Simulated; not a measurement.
# V2Ni4, r2SCANh: a self-consistent calculation at fixed positions

Program: an electronic-structure code (development build), plane waves with its own PAW datasets. The cell is a known structure type with other elements put in, at an estimated volume. It was generated, and needn't be a real material.

## Input

Lengths are in Å, energies in eV and positions fractional. Keys for the starting density, mixing and convergence are left out.

```yaml
crystal:
  lattice:
    - [0.0, 3.191277, 3.191277]
    - [3.191277, 0.0, 3.191277]
    - [3.191277, 3.191277, 0.0]
  atoms:
    - { symbol: V, position: [0.0, 0.0, 0.0] }
    - { symbol: V, position: [0.25, 0.25, 0.25] }
    - { symbol: Ni, position: [0.625, 0.625, 0.625] }
    - { symbol: Ni, position: [0.125, 0.625, 0.625] }
    - { symbol: Ni, position: [0.625, 0.625, 0.125] }
    - { symbol: Ni, position: [0.625, 0.125, 0.625] }
kpoints:
  mp_grid: { grid: [3, 3, 3], shift: [0, 0, 0] }
magnetization:
  spin_polarized: false
scf:
  occupations: { method: fermi_dirac, width: 0.0794 }
hamiltonian:
  pseudopotentials: { kind: paw }
  xc: r2scanh
basis:
  ecutwfc: 500
```

## Result

The hybrid ran on the mesh above. Its free energy and density were then corrected to a 5×5×5 mesh, by adding the change that an r2SCAN run showed between the two meshes.

- Free energy: -29207.7372 eV per cell, -4867.9562 eV per atom (its zero depends on the PAW datasets)
- Valence electrons: 98
- k-points at the start of the run: 4
- Spin: not polarised

Electrons near each atom are the smooth valence density's integral over a sphere (radii in Å: V 1.40, Ni 1.38). The spheres may overlap, only waves up to 11 Å⁻¹ are summed, and the values aren't ionic charges.

| Atom | Electrons |
|---|---|
| V 1 | 12.40 |
| V 2 | 12.40 |
| Ni 3 | 18.49 |
| Ni 4 | 18.49 |
| Ni 5 | 18.49 |
| Ni 6 | 18.49 |

Long-wave Fourier components of the smooth valence density, as the integral over the cell of the density times exp(-iG·r), in electrons:

| h k l | d, Å | Re | Im |
|---|---|---|---|
| 0 0 1 | 3.685 | -11.5 | 11.5 |
| 0 1 0 | 3.685 | -11.5 | 11.5 |
| 1 0 0 | 3.685 | -11.5 | 11.5 |
| 1 1 1 | 3.685 | -11.5 | -11.5 |
| 0 1 -1 | 2.257 | 12.8 | 0.00 |
| 1 0 -1 | 2.257 | 12.8 | 0.00 |
| 1 1 2 | 2.257 | 12.8 | 0.00 |
| 1 2 1 | 2.257 | 12.8 | 0.00 |
| 1 -1 0 | 2.257 | 12.8 | 0.00 |
| 2 1 1 | 2.257 | 12.8 | 0.00 |
| 0 1 2 | 1.924 | 19.6 | 19.6 |
| 0 2 1 | 1.924 | 19.6 | 19.6 |
| 1 0 2 | 1.924 | 19.6 | 19.6 |
| 1 2 2 | 1.924 | 19.6 | -19.6 |

This state isn't known to be the ground state. Spin polarisation was switched off, and a magnetic state may lie much lower.
